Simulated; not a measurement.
# S4Si2YCo5, PBE: a self-consistent calculation at fixed positions

Program: an electronic-structure code (development build), plane waves with its own PAW datasets. The cell is a stack of two films. It was generated, and needn't be a real material.

## Input

Lengths are in Å, energies in eV and positions fractional. Keys for the starting density, mixing and convergence are left out.

```yaml
crystal:
  lattice:
    - [5.633362, 0.063642, 0.077869]
    - [2.461087, -4.62877, -0.021701]
    - [0.136906, 0.119476, 10.12981]
  atoms:
    - { symbol: S, position: [0.147273, 0.354659, 0.48468] }
    - { symbol: S, position: [0.985801, 0.444456, 0.102318] }
    - { symbol: S, position: [0.348845, 0.775571, 0.237859] }
    - { symbol: S, position: [0.773604, 0.066534, 0.349004] }
    - { symbol: Si, position: [0.058688, 0.665584, 0.297931] }
    - { symbol: Si, position: [0.061079, 0.15901, 0.292197] }
    - { symbol: "Y", position: [0.933646, 0.981841, 0.702109] }
    - { symbol: Co, position: [0.44417, 0.474513, 0.868794] }
    - { symbol: Co, position: [0.938904, 0.474154, 0.858783] }
    - { symbol: Co, position: [0.439152, 0.974664, 0.868006] }
    - { symbol: Co, position: [0.26222, 0.310005, 0.694244] }
    - { symbol: Co, position: [0.621738, 0.626213, 0.701202] }
kpoints:
  mp_grid: { grid: [4, 4, 2], shift: [0.5, 0.0, 0.0] }
magnetization:
  spin_polarized: false
scf:
  occupations: { method: fermi_dirac }
  lower_state_search: "off"
hamiltonian:
  pseudopotentials: { kind: paw }
  xc: pbe
basis:
  ecutwfc: 420
```

## Result

- Free energy: -34354.3434 eV per cell, -2862.8620 eV per atom (its zero depends on the PAW datasets)
- Energy extrapolated to zero smearing: -34353.9773 eV per cell
- Valence electrons: 128
- k-points at the start of the run: 16
- Spin: not polarised

Electrons near each atom are the smooth valence density's integral over a sphere (radii in Å: S 1.32, Si 1.40, Y 1.40, Co 1.39). The spheres may overlap, only waves up to 11 Å⁻¹ are summed, and the values aren't ionic charges.

| Atom | Electrons |
|---|---|
| S 1 | 5.39 |
| S 2 | 5.23 |
| S 3 | 5.69 |
| S 4 | 5.73 |
| Si 5 | 4.03 |
| Si 6 | 4.32 |
| Y 7 | 8.71 |
| Co 8 | 16.36 |
| Co 9 | 16.50 |
| Co 10 | 16.34 |
| Co 11 | 16.70 |
| Co 12 | 16.50 |

Long-wave Fourier components of the smooth valence density, as its integral over the cell times exp(-iG·r), in electrons:

| h k l | d, Å | Re | Im |
|---|---|---|---|
| 0 0 1 | 10.125 | 13.3 | 57.2 |
| 0 0 2 | 5.062 | -40.7 | 24.8 |
| 1 0 0 | 5.002 | -9.19 | -10.7 |
| 0 1 0 | 4.655 | -24.9 | -7.13 |
| 1 1 0 | 4.631 | -21.8 | -13.7 |
| 1 0 1 | 4.548 | -6.20 | -20.2 |
| 1 0 -1 | 4.423 | -12.1 | 17.8 |
| 0 1 -1 | 4.268 | -14.2 | 23.2 |
| 1 1 1 | 4.226 | 4.55 | -25.1 |
| 1 1 -1 | 4.197 | -14.2 | 10.3 |
| 0 1 1 | 4.192 | -3.35 | -17.1 |
| 1 0 2 | 3.622 | 6.58 | -9.93 |
| 1 0 -2 | 3.497 | 5.35 | 10.7 |
| 0 1 -2 | 3.467 | 3.86 | -1.55 |

This state isn't known to be the ground state.
